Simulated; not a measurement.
# Ge4Cs8, a composed functional: a self-consistent calculation at fixed positions

Program: an electronic-structure code (development build), plane waves with its own PAW datasets. The cell is a known structure type with other elements put in, at an estimated volume. It was generated, and needn't be a real material.

## Input

Lengths are in Å, energies in eV and positions fractional. Keys for the starting density, mixing and convergence are left out.

```yaml
crystal:
  lattice:
    - [10.302054, 0.0, 0.0]
    - [0.0, 7.403326, 0.0]
    - [0.0, 0.0, 5.443622]
  atoms:
    - { symbol: Ge, position: [0.605, 0.713, 0.25] }
    - { symbol: Ge, position: [0.395, 0.287, 0.75] }
    - { symbol: Ge, position: [0.105, 0.787, 0.75] }
    - { symbol: Ge, position: [0.895, 0.213, 0.25] }
    - { symbol: Cs, position: [0.207, 0.029, 0.25] }
    - { symbol: Cs, position: [0.793, 0.971, 0.75] }
    - { symbol: Cs, position: [0.707, 0.471, 0.75] }
    - { symbol: Cs, position: [0.293, 0.529, 0.25] }
    - { symbol: Cs, position: [0.571, 0.163, 0.25] }
    - { symbol: Cs, position: [0.429, 0.837, 0.75] }
    - { symbol: Cs, position: [0.071, 0.337, 0.75] }
    - { symbol: Cs, position: [0.929, 0.663, 0.25] }
kpoints:
  mp_grid: { grid: [2, 3, 4], shift: [0.5, 0.0, 0.5] }
magnetization:
  spin_polarized: false
scf:
  occupations: { method: fermi_dirac }
  lower_state_search: "off"
hamiltonian:
  pseudopotentials: { kind: paw }
  xc: { exchange: r2scan, correlation: pbe }
basis:
  ecutwfc: 500
```

## Result

- Free energy: -62687.0810 eV per cell, -5223.9234 eV per atom (its zero depends on the PAW datasets)
- Energy extrapolated to zero smearing: -62686.8418 eV per cell
- Valence electrons: 128
- k-points at the start of the run: 4
- Spin: not polarised

Electrons near each atom are the smooth valence density's integral over a sphere (radii in Å: Ge 1.40, Cs 1.40). The spheres may overlap, only waves up to 11 Å⁻¹ are summed, and the values aren't ionic charges.

| Atom | Electrons |
|---|---|
| Ge 1 | 12.76 |
| Ge 2 | 12.76 |
| Ge 3 | 12.76 |
| Ge 4 | 12.76 |
| Cs 5 | 6.72 |
| Cs 6 | 6.72 |
| Cs 7 | 6.72 |
| Cs 8 | 6.72 |
| Cs 9 | 6.73 |
| Cs 10 | 6.73 |
| Cs 11 | 6.73 |
| Cs 12 | 6.73 |

Long-wave Fourier components of the smooth valence density, as its integral over the cell times exp(-iG·r), in electrons:

| h k l | d, Å | Re | Im |
|---|---|---|---|
| 1 1 0 | 6.012 | 3.91 | 0.00 |
| 1 -1 0 | 6.012 | 3.91 | 0.00 |
| 2 0 0 | 5.151 | 6.78 | 0.00 |
| 1 0 1 | 4.813 | 17.7 | 0.00 |
| 1 0 -1 | 4.813 | -17.7 | 0.00 |
| 2 1 0 | 4.228 | 28.4 | 0.00 |
| 2 -1 0 | 4.228 | -28.4 | 0.00 |
| 1 1 1 | 4.035 | -21.1 | 0.00 |
| 1 1 -1 | 4.035 | 21.1 | 0.00 |
| 1 -1 1 | 4.035 | 21.1 | 0.00 |
| 1 -1 -1 | 4.035 | -21.1 | 0.00 |
| 0 2 0 | 3.702 | -30.9 | 0.00 |
| 1 2 0 | 3.484 | 12.0 | 0.00 |
| 1 -2 0 | 3.484 | -12.0 | 0.00 |

This state isn't known to be the ground state.
